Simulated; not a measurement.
# O8Br2Gd2Bi4, PBE: a self-consistent calculation at fixed positions

Program: an electronic-structure code (development build), plane waves with its own PAW datasets. The cell is a slab in vacuum. It was generated, and needn't be a real material.

## Input

Lengths are in Å, energies in eV and positions fractional. Keys for the starting density, mixing and convergence are left out.

```yaml
crystal:
  lattice:
    - [3.921329, 0.0, 0.0]
    - [-0.116734, 3.892153, 0.0]
    - [0.0, 0.0, 33.88570312]
  atoms:
    - { symbol: O, position: [0.461556, 0.920574, 0.44081369] }
    - { symbol: O, position: [0.465214, 0.903225, 0.71226408] }
    - { symbol: O, position: [0.991451, 0.436176, 0.43741043] }
    - { symbol: O, position: [0.995568, 0.390783, 0.70709644] }
    - { symbol: O, position: [0.507578, 0.967994, 0.25129481] }
    - { symbol: O, position: [0.442752, 0.94129, 0.52396883] }
    - { symbol: O, position: [0.97663, 0.495394, 0.25084325] }
    - { symbol: O, position: [0.98214, 0.410909, 0.52043216] }
    - { symbol: Br, position: [0.984136, 0.985509, 0.34468024] }
    - { symbol: Br, position: [0.99463, 0.930621, 0.61346944] }
    - { symbol: Gd, position: [0.021929, 0.972162, 0.48042675] }
    - { symbol: Gd, position: [0.965359, 0.906281, 0.74915675] }
    - { symbol: Bi, position: [0.479983, 0.47437, 0.40854001] }
    - { symbol: Bi, position: [0.457635, 0.406275, 0.67924991] }
    - { symbol: Bi, position: [0.471957, 0.476976, 0.28308773] }
    - { symbol: Bi, position: [0.485843, 0.451235, 0.55097777] }
kpoints:
  mp_grid: { grid: [5, 5, 1], shift: [0.0, 0.0, 0.0] }
magnetization:
  spin_polarized: false
scf:
  occupations: { method: fermi_dirac }
  lower_state_search: "off"
hamiltonian:
  pseudopotentials: { kind: paw }
  xc: pbe
efield:
  axis: 3
  dipole_correction: true
basis:
  ecutwfc: 420
```

## Result

- Free energy: -78344.5933 eV per cell, -4896.5371 eV per atom (its zero depends on the PAW datasets)
- Energy extrapolated to zero smearing: -78343.7056 eV per cell
- Valence electrons: 158
- k-points at the start of the run: 13
- Spin: not polarised

Electrons near each atom are the smooth valence density's integral over a sphere (radii in Å: O 0.95, Br 1.40, Gd 1.40, Bi 1.40). The spheres may overlap, only waves up to 11 Å⁻¹ are summed, and the values aren't ionic charges.

| Atom | Electrons |
|---|---|
| O 1 | 5.74 |
| O 2 | 5.71 |
| O 3 | 5.71 |
| O 4 | 5.74 |
| O 5 | 5.42 |
| O 6 | 5.74 |
| O 7 | 5.41 |
| O 8 | 5.72 |
| Br 9 | 6.05 |
| Br 10 | 6.06 |
| Gd 11 | 16.00 |
| Gd 12 | 15.91 |
| Bi 13 | 12.82 |
| Bi 14 | 12.82 |
| Bi 15 | 12.70 |
| Bi 16 | 12.82 |

Long-wave Fourier components of the smooth valence density, as its integral over the cell times exp(-iG·r), in electrons:

| h k l | d, Å | Re | Im |
|---|---|---|---|
| 0 0 1 | 33.886 | -89.1 | 6.74 |
| 0 0 2 | 16.943 | -9.21 | 2.09 |
| 0 0 3 | 11.295 | 3.02 | -16.0 |
| 0 0 4 | 8.471 | 49.6 | 17.5 |
| 0 0 5 | 6.777 | -33.4 | -6.12 |
| 0 0 6 | 5.648 | -21.5 | -7.47 |
| 0 0 7 | 4.841 | 25.9 | 14.5 |
| 0 0 8 | 4.236 | 4.18 | -11.5 |
| 1 0 0 | 3.920 | -4.66 | -7.00 |
| 1 0 1 | 3.894 | 4.12 | 20.0 |
| 1 0 -1 | 3.894 | 5.44 | -6.02 |
| 0 1 0 | 3.892 | -5.36 | 0.11 |
| 0 1 1 | 3.867 | 1.90 | 16.6 |
| 0 1 -1 | 3.867 | 7.17 | -9.44 |

This state isn't known to be the ground state.
